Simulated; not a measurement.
# NdBi2O4Pb, r2SCAN: a self-consistent calculation at fixed positions

Program: an electronic-structure code (development build), plane waves with its own PAW datasets. The cell is a known structure type with other elements put in, at an estimated volume. It was generated, and needn't be a real material.

## Input

Lengths are in Å, energies in eV and positions fractional. Keys for the starting density, mixing and convergence are left out.

```yaml
crystal:
  lattice:
    - [3.950454, 0.0, 0.0]
    - [0.0, 3.950454, 0.0]
    - [0.0, 0.0, 9.272881]
  atoms:
    - { symbol: Nd, position: [0.0, 0.0, 0.0] }
    - { symbol: Bi, position: [0.5, 0.5, 0.7242] }
    - { symbol: Bi, position: [0.5, 0.5, 0.2758] }
    - { symbol: O, position: [0.5, 0.0, 0.839] }
    - { symbol: O, position: [0.0, 0.5, 0.839] }
    - { symbol: O, position: [0.5, 0.0, 0.161] }
    - { symbol: O, position: [0.0, 0.5, 0.161] }
    - { symbol: Pb, position: [0.0, 0.0, 0.5] }
kpoints:
  mp_grid: { grid: [5, 5, 2], shift: [0.5, 0.5, 0.5] }
magnetization:
  spin_polarized: false
scf:
  occupations: { method: fermi_dirac }
  lower_state_search: standard
hamiltonian:
  pseudopotentials: { kind: paw }
  xc: r2scan
basis:
  ecutwfc: 500
```

## Result

- Free energy: -46362.4149 eV per cell, -5795.3019 eV per atom (its zero depends on the PAW datasets)
- Energy extrapolated to zero smearing: -46362.1615 eV per cell
- Valence electrons: 82
- k-points at the start of the run: 25 (the crystal's symmetry wasn't imposed)
- Spin: not polarised

Electrons near each atom are the smooth valence density's integral over a sphere (radii in Å: Nd 1.40, Bi 1.40, O 0.95, Pb 1.40). The spheres may overlap, only waves up to 11 Å⁻¹ are summed, and the values aren't ionic charges.

| Atom | Electrons |
|---|---|
| Nd 1 | 11.42 |
| Bi 2 | 12.76 |
| Bi 3 | 12.76 |
| O 4 | 5.70 |
| O 5 | 5.70 |
| O 6 | 5.70 |
| O 7 | 5.70 |
| Pb 8 | 12.00 |

Long-wave Fourier components of the smooth valence density, as its integral over the cell times exp(-iG·r), in electrons:

| h k l | d, Å | Re | Im |
|---|---|---|---|
| 0 0 1 | 9.273 | 7.69 | 0.00 |
| 0 0 2 | 4.636 | -10.1 | 0.00 |
| 0 1 0 | 3.950 | -1.69 | 0.00 |
| 1 0 0 | 3.950 | -1.69 | 0.00 |
| 0 1 1 | 3.634 | 2.31 | 0.00 |
| 0 1 -1 | 3.634 | 2.31 | 0.00 |
| 1 0 1 | 3.634 | 2.31 | 0.00 |
| 1 0 -1 | 3.634 | 2.31 | 0.00 |
| 0 0 3 | 3.091 | -11.7 | 0.00 |
| 0 1 2 | 3.007 | 28.9 | 0.00 |
| 0 1 -2 | 3.007 | 28.9 | 0.00 |
| 1 0 2 | 3.007 | 28.9 | 0.00 |
| 1 0 -2 | 3.007 | 28.9 | 0.00 |
| 1 1 0 | 2.793 | 9.97 | 0.00 |

This state isn't known to be the ground state.
